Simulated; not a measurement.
# Nb2S4, PBE: a self-consistent calculation at fixed positions

Program: an electronic-structure code (development build), plane waves with its own PAW datasets. The cell is a known structure type with other elements put in, at an estimated volume. It was generated, and needn't be a real material.

## Input

Lengths are in Å, energies in eV and positions fractional. Keys for the starting density, mixing and convergence are left out.

```yaml
crystal:
  lattice:
    - [3.253459, 0.0, 0.0]
    - [-1.62673, 2.817579, 0.0]
    - [0.0, 0.0, 11.853102]
  atoms:
    - { symbol: Nb, position: [0.0, 0.0, 0.25] }
    - { symbol: Nb, position: [0.0, 0.0, 0.75] }
    - { symbol: S, position: [0.3333, 0.6667, 0.384] }
    - { symbol: S, position: [0.6666, 0.3333, 0.884] }
    - { symbol: S, position: [0.3333, 0.6667, 0.116] }
    - { symbol: S, position: [0.6667, 0.3334, 0.616] }
kpoints:
  mp_grid: { grid: [6, 6, 2], shift: [0.0, 0.0, 0.0] }
magnetization:
  spin_polarized: false
scf:
  occupations: { method: fermi_dirac }
  lower_state_search: "off"
hamiltonian:
  pseudopotentials: { kind: paw }
  xc: pbe
basis:
  ecutwfc: 420
```

## Result

- Free energy: -12719.0119 eV per cell, -2119.8353 eV per atom (its zero depends on the PAW datasets)
- Energy extrapolated to zero smearing: -12718.9365 eV per cell
- Valence electrons: 50
- k-points at the start of the run: 26
- Spin: not polarised

Electrons near each atom are the smooth valence density's integral over a sphere (radii in Å: Nb 1.40, S 1.32). The spheres may overlap, only waves up to 11 Å⁻¹ are summed, and the values aren't ionic charges.

| Atom | Electrons |
|---|---|
| Nb 1 | 11.57 |
| Nb 2 | 11.57 |
| S 3 | 5.45 |
| S 4 | 5.45 |
| S 5 | 5.45 |
| S 6 | 5.45 |

Long-wave Fourier components of the smooth valence density, as its integral over the cell times exp(-iG·r), in electrons:

| h k l | d, Å | Re | Im |
|---|---|---|---|
| 0 0 2 | 5.927 | -19.2 | 0.00 |
| 0 0 4 | 2.963 | 3.28 | 0.00 |
| 1 -1 0 | 2.818 | 7.91 | 0.00 |
| 0 1 0 | 2.818 | 7.91 | 0.00 |
| 1 0 0 | 2.818 | 7.91 | 0.00 |
| 1 -1 1 | 2.741 | 5.17 | 0.00 |
| 1 -1 -1 | 2.741 | -5.17 | 0.00 |
| 0 1 1 | 2.741 | 5.17 | 0.00 |
| 0 1 -1 | 2.741 | -5.17 | 0.00 |
| 1 0 1 | 2.741 | -5.17 | 0.00 |
| 1 0 -1 | 2.741 | 5.17 | 0.00 |
| 1 -1 2 | 2.545 | -11.3 | 0.00 |
| 1 -1 -2 | 2.545 | -11.3 | 0.00 |
| 0 1 2 | 2.545 | -11.3 | 0.00 |

This state isn't known to be the ground state.
